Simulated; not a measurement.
# SnF2N2H4, r2SCAN: a self-consistent calculation at fixed positions

Program: an electronic-structure code (development build), plane waves with its own PAW datasets. The cell matches entry 1519014 of the Crystallography Open Database, at 1.043 times its volume per atom.

## Input

Lengths are in Å, energies in eV and positions fractional. Keys for the starting density, mixing and convergence are left out.

```yaml
crystal:
  lattice:
    - [0.0, 3.305772, 0.0]
    - [5.440423, -1.652886, 0.0]
    - [1.38913, 0.0, -4.937706]
  atoms:
    - { symbol: Sn, position: [0.0, 0.0, 0.0] }
    - { symbol: F, position: [0.8812, 0.7624, 0.7537] }
    - { symbol: F, position: [0.1188, 0.2376, 0.2463] }
    - { symbol: "N", position: [0.6067, 0.2134, 0.7706] }
    - { symbol: "N", position: [0.3933, 0.7866, 0.2294] }
    - { symbol: H, position: [0.61, 0.22, 0.566] }
    - { symbol: H, position: [0.39, 0.78, 0.434] }
    - { symbol: H, position: [0.701, 0.402, 0.7762] }
    - { symbol: H, position: [0.299, 0.598, 0.2238] }
kpoints:
  mp_grid: { grid: [6, 4, 4], shift: [0.5, 0.5, 0.5] }
magnetization:
  spin_polarized: false
scf:
  occupations: { method: gaussian, width: 0.086 }
  lower_state_search: "off"
hamiltonian:
  pseudopotentials: { kind: paw }
  xc: r2scan
basis:
  ecutwfc: 500
```

## Result

- Free energy: -8495.3612 eV per cell, -943.9290 eV per atom (its zero depends on the PAW datasets)
- Energy extrapolated to zero smearing: -8495.3612 eV per cell
- Valence electrons: 42
- k-points at the start of the run: 48
- Spin: not polarised

Electrons near each atom are the smooth valence density's integral over a sphere (radii in Å: Sn 1.40, F 0.96, N 1.02, H 0.66). The spheres may overlap, only waves up to 11 Å⁻¹ are summed, and the values aren't ionic charges.

| Atom | Electrons |
|---|---|
| Sn 1 | 12.49 |
| F 2 | 6.73 |
| F 3 | 6.73 |
| N 4 | 5.32 |
| N 5 | 5.32 |
| H 6 | 0.90 |
| H 7 | 0.90 |
| H 8 | 0.92 |
| H 9 | 0.92 |

Long-wave Fourier components of the smooth valence density, as its integral over the cell times exp(-iG·r), in electrons:

| h k l | d, Å | Re | Im |
|---|---|---|---|
| 0 1 0 | 5.237 | 13.2 | 0.00 |
| 0 0 1 | 4.938 | 11.2 | 0.00 |
| 0 1 1 | 4.206 | 6.90 | 0.00 |
| 0 1 -1 | 3.188 | 11.4 | 0.00 |
| 1 0 0 | 3.152 | 9.80 | 0.00 |
| 1 -1 0 | 3.152 | 9.80 | 0.00 |
| 1 0 1 | 2.761 | -4.71 | 0.00 |
| 1 -1 -1 | 2.761 | -4.71 | 0.00 |
| 0 2 1 | 2.627 | 7.60 | 0.00 |
| 0 2 0 | 2.619 | -9.06 | 0.00 |
| 1 0 -1 | 2.564 | 18.8 | 0.00 |
| 1 -1 1 | 2.564 | 18.8 | 0.00 |
| 0 1 2 | 2.511 | 6.20 | 0.00 |
| 0 0 2 | 2.469 | -8.85 | 0.00 |

This state isn't known to be the ground state.
